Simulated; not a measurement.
# Tl3Y3Mg3, PBE: a self-consistent calculation at fixed positions

Program: an electronic-structure code (development build), plane waves with its own PAW datasets. The cell is strained, with displaced atoms. It was generated, and needn't be a real material.

## Input

Lengths are in Å, energies in eV and positions fractional. Keys for the starting density, mixing and convergence are left out.

```yaml
crystal:
  lattice:
    - [3.715959, 6.401914, 0.090277]
    - [-3.74371, 6.417936, 0.038354]
    - [0.031814, 0.045504, 4.664834]
  atoms:
    - { symbol: Tl, position: [0.332534, 0.337709, 0.524604] }
    - { symbol: Tl, position: [0.657354, 0.673939, 0.485848] }
    - { symbol: "Y", position: [0.571171, 0.420587, 0.993708] }
    - { symbol: "Y", position: [0.423267, 0.991909, 0.985816] }
    - { symbol: "Y", position: [0.991487, 0.581813, 0.018301] }
    - { symbol: Tl, position: [0.000575, 0.996653, 0.993121] }
    - { symbol: Mg, position: [0.245552, 0.751437, 0.490725] }
    - { symbol: Mg, position: [0.7718, 0.984831, 0.485876] }
    - { symbol: Mg, position: [0.990061, 0.247417, 0.505853] }
kpoints:
  mp_grid: { grid: [3, 3, 4], shift: [0.0, 0.0, 0.5] }
magnetization:
  spin_polarized: false
scf:
  occupations: { method: gaussian, width: 0.0154 }
  lower_state_search: "off"
hamiltonian:
  pseudopotentials: { kind: paw }
  xc: pbe
basis:
  ecutwfc: 420
```

## Result

- Free energy: -51652.8188 eV per cell, -5739.2021 eV per atom (its zero depends on the PAW datasets)
- Energy extrapolated to zero smearing: -51652.8188 eV per cell
- Valence electrons: 102
- k-points at the start of the run: 18
- Spin: not polarised

Electrons near each atom are the smooth valence density's integral over a sphere (radii in Å: Tl 1.40, Y 1.40, Mg 1.40). The spheres may overlap, only waves up to 11 Å⁻¹ are summed, and the values aren't ionic charges.

| Atom | Electrons |
|---|---|
| Tl 1 | 11.52 |
| Tl 2 | 11.56 |
| Y 3 | 8.80 |
| Y 4 | 8.80 |
| Y 5 | 8.81 |
| Tl 6 | 11.52 |
| Mg 7 | 9.02 |
| Mg 8 | 9.00 |
| Mg 9 | 8.97 |

Long-wave Fourier components of the smooth valence density, as the integral over the cell of the density times exp(-iG·r), in electrons:

| h k l | d, Å | Re | Im |
|---|---|---|---|
| 0 1 0 | 6.460 | 2.58 | 2.08 |
| 1 0 0 | 6.434 | 2.82 | 0.27 |
| 1 1 0 | 6.409 | 3.57 | 0.34 |
| 0 0 1 | 4.664 | -11.8 | 0.25 |
| 1 0 1 | 3.816 | 5.55 | -1.27 |
| 1 1 1 | 3.807 | 3.01 | 0.03 |
| 0 1 -1 | 3.785 | 1.06 | -0.88 |
| 0 1 1 | 3.778 | 7.21 | -0.15 |
| 1 0 -1 | 3.737 | 0.99 | 1.14 |
| 1 1 -1 | 3.736 | 3.36 | -0.14 |
| 1 -1 0 | 3.729 | 11.7 | 4.53 |
| 1 2 0 | 3.715 | 10.0 | 2.09 |
| 2 1 0 | 3.700 | 10.8 | -2.94 |
| 0 2 0 | 3.230 | 3.80 | 2.66 |

This state isn't known to be the ground state.
